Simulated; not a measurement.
# CsHF2, PBE: a self-consistent calculation at fixed positions

Program: an electronic-structure code (development build), plane waves with its own PAW datasets. The cell is a known structure type with other elements put in, at an estimated volume. It was generated, and needn't be a real material.

## Input

Lengths are in Å, energies in eV and positions fractional. Keys for the starting density, mixing and convergence are left out.

```yaml
crystal:
  lattice:
    - [1.332597, -3.658284, 0.0]
    - [0.0, 2.071845, -3.296409]
    - [4.355139, 3.658284, 0.0]
  atoms:
    - { symbol: Cs, position: [0.0, 0.0, 0.0] }
    - { symbol: H, position: [0.5, 0.5, 0.5] }
    - { symbol: F, position: [0.41, 0.59, 0.23] }
    - { symbol: F, position: [0.59, 0.41, 0.77] }
kpoints:
  mp_grid: { grid: [6, 6, 4], shift: [0.5, 0.5, 0.5] }
magnetization:
  spin_polarized: false
scf:
  occupations: { method: fermi_dirac, width: 0.1435 }
  lower_state_search: "off"
hamiltonian:
  pseudopotentials: { kind: paw }
  xc: pbe
basis:
  ecutwfc: 420
```

## Result

- Free energy: -7304.1841 eV per cell, -1826.0460 eV per atom (its zero depends on the PAW datasets)
- Energy extrapolated to zero smearing: -7304.1841 eV per cell
- Valence electrons: 24
- k-points at the start of the run: 42
- Spin: not polarised

Electrons near each atom are the smooth valence density's integral over a sphere (radii in Å: Cs 1.40, H 0.66, F 0.96). The spheres may overlap, only waves up to 11 Å⁻¹ are summed, and the values aren't ionic charges.

| Atom | Electrons |
|---|---|
| Cs 1 | 6.86 |
| H 2 | 0.47 |
| F 3 | 6.70 |
| F 4 | 6.70 |

Long-wave Fourier components of the smooth valence density, as the integral over the cell of the density times exp(-iG·r), in electrons:

| h k l | d, Å | Re | Im |
|---|---|---|---|
| 0 0 1 | 5.225 | 7.08 | 0.00 |
| 0 1 0 | 3.296 | -6.59 | 0.00 |
| 1 -1 -1 | 3.296 | -6.59 | 0.00 |
| 1 0 0 | 3.296 | -6.59 | 0.00 |
| 0 1 1 | 3.097 | 8.51 | 0.00 |
| 1 0 -1 | 3.097 | 8.51 | 0.00 |
| 1 -1 0 | 3.097 | 8.51 | 0.00 |
| 0 0 2 | 2.612 | -7.37 | 0.00 |
| 0 1 -1 | 2.556 | -3.93 | 0.00 |
| 1 -1 -2 | 2.556 | -3.93 | 0.00 |
| 1 0 1 | 2.556 | -3.93 | 0.00 |
| 0 1 2 | 2.296 | 9.76 | 0.00 |
| 1 0 -2 | 2.296 | 9.76 | 0.00 |
| 1 -1 1 | 2.296 | 9.76 | 0.00 |

This state isn't known to be the ground state.
